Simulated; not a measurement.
# CdHgO2, a composed functional: a self-consistent calculation at fixed positions

Program: an electronic-structure code (development build), plane waves with its own PAW datasets. The cell is strained, with displaced atoms. It was generated, and needn't be a real material.

## Input

Lengths are in Å, energies in eV and positions fractional. Keys for the starting density, mixing and convergence are left out.

```yaml
crystal:
  lattice:
    - [2.821634, 1.691934, 0.012139]
    - [2.843959, -1.730304, 0.012742]
    - [0.09875, 0.000191, -5.768139]
  atoms:
    - { symbol: Cd, position: [0.012168, 0.002102, 0.012575] }
    - { symbol: Hg, position: [0.517043, 0.49398, 0.49628] }
    - { symbol: O, position: [0.357151, 0.333207, 0.203121] }
    - { symbol: O, position: [0.673927, 0.659648, 0.796571] }
kpoints:
  mp_grid: { grid: [6, 6, 3], shift: [0.0, 0.0, 0.0] }
magnetization:
  spin_polarized: false
scf:
  occupations: { method: fermi_dirac, width: 0.061 }
  lower_state_search: "off"
hamiltonian:
  pseudopotentials: { kind: paw }
  xc: { exchange: r2scan, correlation: pbesol }
basis:
  ecutwfc: 500
```

## Result

- Free energy: -23257.0288 eV per cell, -5814.2572 eV per atom (its zero depends on the PAW datasets)
- Energy extrapolated to zero smearing: -23257.0288 eV per cell
- Valence electrons: 52
- k-points at the start of the run: 56
- Spin: not polarised

Electrons near each atom are the smooth valence density's integral over a sphere (radii in Å: Cd 1.40, Hg 1.40, O 0.95). The spheres may overlap, only waves up to 11 Å⁻¹ are summed, and the values aren't ionic charges.

| Atom | Electrons |
|---|---|
| Cd 1 | 18.81 |
| Hg 2 | 18.92 |
| O 3 | 5.77 |
| O 4 | 5.71 |

Long-wave Fourier components of the smooth valence density, as its integral over the cell times exp(-iG·r), in electrons:

| h k l | d, Å | Re | Im |
|---|---|---|---|
| 0 0 1 | 5.769 | 3.59 | -1.76 |
| 0 1 0 | 2.946 | -3.55 | -0.75 |
| 1 0 0 | 2.912 | -3.68 | 0.75 |
| 0 0 2 | 2.884 | 17.7 | -1.51 |
| 1 1 0 | 2.832 | 21.0 | -1.69 |
| 0 1 1 | 2.631 | 15.3 | -0.64 |
| 0 1 -1 | 2.617 | 28.6 | 1.07 |
| 1 0 1 | 2.607 | 15.2 | -2.05 |
| 1 0 -1 | 2.592 | 28.1 | -1.91 |
| 1 1 1 | 2.555 | 6.94 | -1.96 |
| 1 1 -1 | 2.530 | -6.37 | 1.45 |
| 0 1 2 | 2.068 | 1.01 | -2.37 |
| 1 0 2 | 2.056 | 1.08 | -1.74 |
| 0 1 -2 | 2.055 | 7.08 | 1.61 |

This state isn't known to be the ground state.
